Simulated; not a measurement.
# Te2Cd4Cl4F6, a composed functional: a self-consistent calculation at fixed positions

Program: an electronic-structure code (development build), plane waves with its own PAW datasets. The cell is a known structure type with other elements put in, then strained and with its atoms displaced. It was generated, and needn't be a real material.

## Input

Lengths are in Å, energies in eV and positions fractional. Keys for the starting density, mixing and convergence are left out.

```yaml
crystal:
  lattice:
    - [6.387317, -0.04325, 0.000201]
    - [0.787897, 6.398999, 0.00066]
    - [2.884886, 2.580854, 6.93592]
  atoms:
    - { symbol: Te, position: [0.206674, 0.261478, 0.763025] }
    - { symbol: Te, position: [0.769416, 0.789102, 0.23623] }
    - { symbol: Cd, position: [0.707748, 0.548399, 0.736936] }
    - { symbol: Cd, position: [0.268752, 0.442786, 0.27165] }
    - { symbol: Cd, position: [0.289558, 0.801302, 0.55649] }
    - { symbol: Cd, position: [0.726029, 0.161145, 0.454987] }
    - { symbol: Cl, position: [0.147509, 0.116485, 0.239108] }
    - { symbol: Cl, position: [0.86758, 0.936349, 0.726188] }
    - { symbol: Cl, position: [0.692943, 0.320525, 0.091983] }
    - { symbol: Cl, position: [0.317884, 0.695592, 0.888443] }
    - { symbol: F, position: [0.518688, 0.320598, 0.715983] }
    - { symbol: F, position: [0.48158, 0.637632, 0.301883] }
    - { symbol: F, position: [0.332088, 0.167278, 0.530433] }
    - { symbol: F, position: [0.664251, 0.856098, 0.469702] }
    - { symbol: F, position: [0.078058, 0.499082, 0.65518] }
    - { symbol: F, position: [0.918853, 0.469805, 0.340948] }
kpoints:
  mp_grid: { grid: [3, 3, 3], shift: [0.5, 0.0, 0.5] }
magnetization:
  spin_polarized: false
scf:
  occupations: { method: fermi_dirac, width: 0.0649 }
  lower_state_search: "off"
hamiltonian:
  pseudopotentials: { kind: paw }
  xc: { exchange: slater, correlation: pbe }
basis:
  ecutwfc: 420
```

## Result

- Free energy: -54595.8380 eV per cell, -3412.2399 eV per atom (its zero depends on the PAW datasets)
- Energy extrapolated to zero smearing: -54595.7818 eV per cell
- Valence electrons: 182
- k-points at the start of the run: 14
- Spin: not polarised

Electrons near each atom are the smooth valence density's integral over a sphere (radii in Å: Te 1.40, Cd 1.40, Cl 1.28, F 0.96). The spheres may overlap, only waves up to 11 Å⁻¹ are summed, and the values aren't ionic charges.

| Atom | Electrons |
|---|---|
| Te 1 | 14.83 |
| Te 2 | 14.27 |
| Cd 3 | 18.76 |
| Cd 4 | 18.85 |
| Cd 5 | 18.71 |
| Cd 6 | 18.86 |
| Cl 7 | 6.16 |
| Cl 8 | 6.14 |
| Cl 9 | 6.13 |
| Cl 10 | 6.16 |
| F 11 | 6.73 |
| F 12 | 6.71 |
| F 13 | 6.70 |
| F 14 | 6.80 |
| F 15 | 6.86 |
| F 16 | 6.69 |

Long-wave Fourier components of the smooth valence density, as its integral over the cell times exp(-iG·r), in electrons:

| h k l | d, Å | Re | Im |
|---|---|---|---|
| 0 0 1 | 6.936 | -50.6 | 1.87 |
| 0 1 0 | 5.996 | -23.5 | -3.63 |
| 1 0 0 | 5.955 | -13.5 | 0.13 |
| 0 1 1 | 5.615 | -8.61 | -3.86 |
| 1 0 1 | 5.565 | 13.1 | -1.58 |
| 1 1 1 | 4.751 | 17.8 | 0.94 |
| 1 -1 0 | 4.268 | 9.90 | 13.0 |
| 1 1 0 | 4.185 | -4.61 | 2.74 |
| 0 1 -1 | 3.908 | -14.2 | 1.89 |
| 1 0 -1 | 3.902 | 2.39 | 1.68 |
| 1 1 2 | 3.699 | 26.8 | 0.14 |
| 1 -1 -1 | 3.639 | -5.65 | -5.00 |
| 1 -1 1 | 3.630 | 48.9 | -8.78 |
| 0 1 2 | 3.599 | 50.4 | -0.55 |

This state isn't known to be the ground state.
